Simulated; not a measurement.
# CaTiO3, a composed functional +U: a self-consistent calculation at fixed positions

Program: an electronic-structure code (development build), plane waves with its own PAW datasets. The cell is strained, with displaced atoms. It was generated, and needn't be a real material.

## Input

Lengths are in Å, energies in eV and positions fractional. Keys for the starting density, mixing and convergence are left out.

```yaml
crystal:
  lattice:
    - [2.600969, 2.571717, -0.009928]
    - [2.590447, -2.56132, -0.017792]
    - [0.019747, -0.005535, -3.750885]
  atoms:
    - { symbol: Ca, position: [0.557983, 0.457745, 0.978272] }
    - { symbol: Ti, position: [0.993536, 0.95146, 0.493788] }
    - { symbol: O, position: [0.010772, 0.030382, 0.02359] }
    - { symbol: O, position: [0.500598, 0.008846, 0.503906] }
    - { symbol: O, position: [0.995384, 0.444802, 0.586944] }
kpoints:
  mp_grid: { grid: [5, 5, 5], shift: [0.0, 0.0, 0.5] }
magnetization:
  spin_polarized: false
scf:
  occupations: { method: gaussian, width: 0.231 }
  lower_state_search: "off"
hamiltonian:
  pseudopotentials: { kind: paw }
  xc: { exchange: r2scan, correlation: pbesol }
  hubbard:
    projectors: all-electron-ortho-atomic
    sites: [{ species: Ti, l: d, u_eff: 5.02 }]
basis:
  ecutwfc: 500
```

## Result

- Free energy: -6046.5321 eV per cell, -1209.3064 eV per atom (its zero depends on the PAW datasets)
- Energy extrapolated to zero smearing: -6046.5321 eV per cell
- Valence electrons: 40
- k-points at the start of the run: 63
- Spin: not polarised

Electrons near each atom are the smooth valence density's integral over a sphere (radii in Å: Ca 1.40, Ti 1.40, O 0.95). The spheres may overlap, only waves up to 11 Å⁻¹ are summed, and the values aren't ionic charges.

| Atom | Electrons |
|---|---|
| Ca 1 | 8.66 |
| Ti 2 | 13.05 |
| O 3 | 5.93 |
| O 4 | 5.95 |
| O 5 | 5.97 |

Eigenvalues of the Hubbard occupation matrices (for one spin):

- Ti 2 3d: 0.15 0.16 0.17 0.30 0.30

Long-wave Fourier components of the smooth valence density, as the integral over the cell of the density times exp(-iG·r), in electrons:

| h k l | d, Å | Re | Im |
|---|---|---|---|
| 0 0 1 | 3.751 | -6.12 | 2.63 |
| 1 0 0 | 3.657 | 7.09 | 2.51 |
| 0 1 0 | 3.643 | 6.73 | -2.26 |
| 0 1 1 | 2.626 | -6.71 | -6.06 |
| 1 0 1 | 2.626 | -6.57 | 1.65 |
| 1 0 -1 | 2.612 | -5.86 | 0.55 |
| 0 1 -1 | 2.601 | -8.34 | 0.93 |
| 1 1 0 | 2.596 | 6.82 | -0.67 |
| 1 -1 0 | 2.567 | 6.00 | -2.94 |
| 1 1 1 | 2.145 | 9.07 | -4.03 |
| 1 1 -1 | 2.124 | 7.70 | -0.23 |
| 1 -1 -1 | 2.121 | 7.81 | 0.77 |
| 1 -1 1 | 2.115 | 7.37 | -3.27 |
| 0 0 2 | 1.875 | 14.3 | -2.33 |

This state isn't known to be the ground state.
